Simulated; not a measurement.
# Pb3Sr, PBE: a self-consistent calculation at fixed positions

Program: an electronic-structure code (development build), plane waves with its own PAW datasets. The cell is a known structure type with other elements put in, at an estimated volume. It was generated, and needn't be a real material.

## Input

Lengths are in Å, energies in eV and positions fractional. Keys for the starting density, mixing and convergence are left out.

```yaml
crystal:
  lattice:
    - [4.835439, 0.0, 0.0]
    - [0.0, 4.835439, 0.0]
    - [0.0, 0.0, 4.835439]
  atoms:
    - { symbol: Pb, position: [0.0, 0.5, 0.5] }
    - { symbol: Pb, position: [0.5, 0.0, 0.5] }
    - { symbol: Pb, position: [0.5, 0.5, 0.0] }
    - { symbol: Sr, position: [0.0, 0.0, 0.0] }
kpoints:
  mp_grid: { grid: [4, 4, 4], shift: [0.5, 0.5, 0.5] }
magnetization:
  spin_polarized: false
scf:
  occupations: { method: methfessel_paxton, width: 0.0755 }
  lower_state_search: "off"
hamiltonian:
  pseudopotentials: { kind: paw }
  xc: pbe
basis:
  ecutwfc: 420
```

## Result

- Free energy: -39264.6764 eV per cell, -9816.1691 eV per atom (its zero depends on the PAW datasets)
- Energy extrapolated to zero smearing: -39264.6752 eV per cell
- Valence electrons: 52
- k-points at the start of the run: 4
- Spin: not polarised

Electrons near each atom are the smooth valence density's integral over a sphere (radii in Å: Pb 1.40, Sr 1.40). The spheres may overlap, only waves up to 11 Å⁻¹ are summed, and the values aren't ionic charges.

| Atom | Electrons |
|---|---|
| Pb 1 | 12.07 |
| Pb 2 | 12.07 |
| Pb 3 | 12.07 |
| Sr 4 | 8.13 |

Long-wave Fourier components of the smooth valence density, as its integral over the cell times exp(-iG·r), in electrons:

| h k l | d, Å | Re | Im |
|---|---|---|---|
| 0 0 1 | 4.835 | -3.65 | 0.00 |
| 0 1 0 | 4.835 | -3.65 | 0.00 |
| 1 0 0 | 4.835 | -3.65 | 0.00 |
| 0 1 1 | 3.419 | -3.21 | 0.00 |
| 0 1 -1 | 3.419 | -3.21 | 0.00 |
| 1 0 1 | 3.419 | -3.21 | 0.00 |
| 1 0 -1 | 3.419 | -3.21 | 0.00 |
| 1 1 0 | 3.419 | -3.21 | 0.00 |
| 1 -1 0 | 3.419 | -3.21 | 0.00 |
| 1 1 1 | 2.792 | 24.9 | 0.00 |
| 1 1 -1 | 2.792 | 24.9 | 0.00 |
| 1 -1 1 | 2.792 | 24.9 | 0.00 |
| 1 -1 -1 | 2.792 | 24.9 | 0.00 |
| 0 0 2 | 2.418 | 20.6 | 0.00 |

This state isn't known to be the ground state.
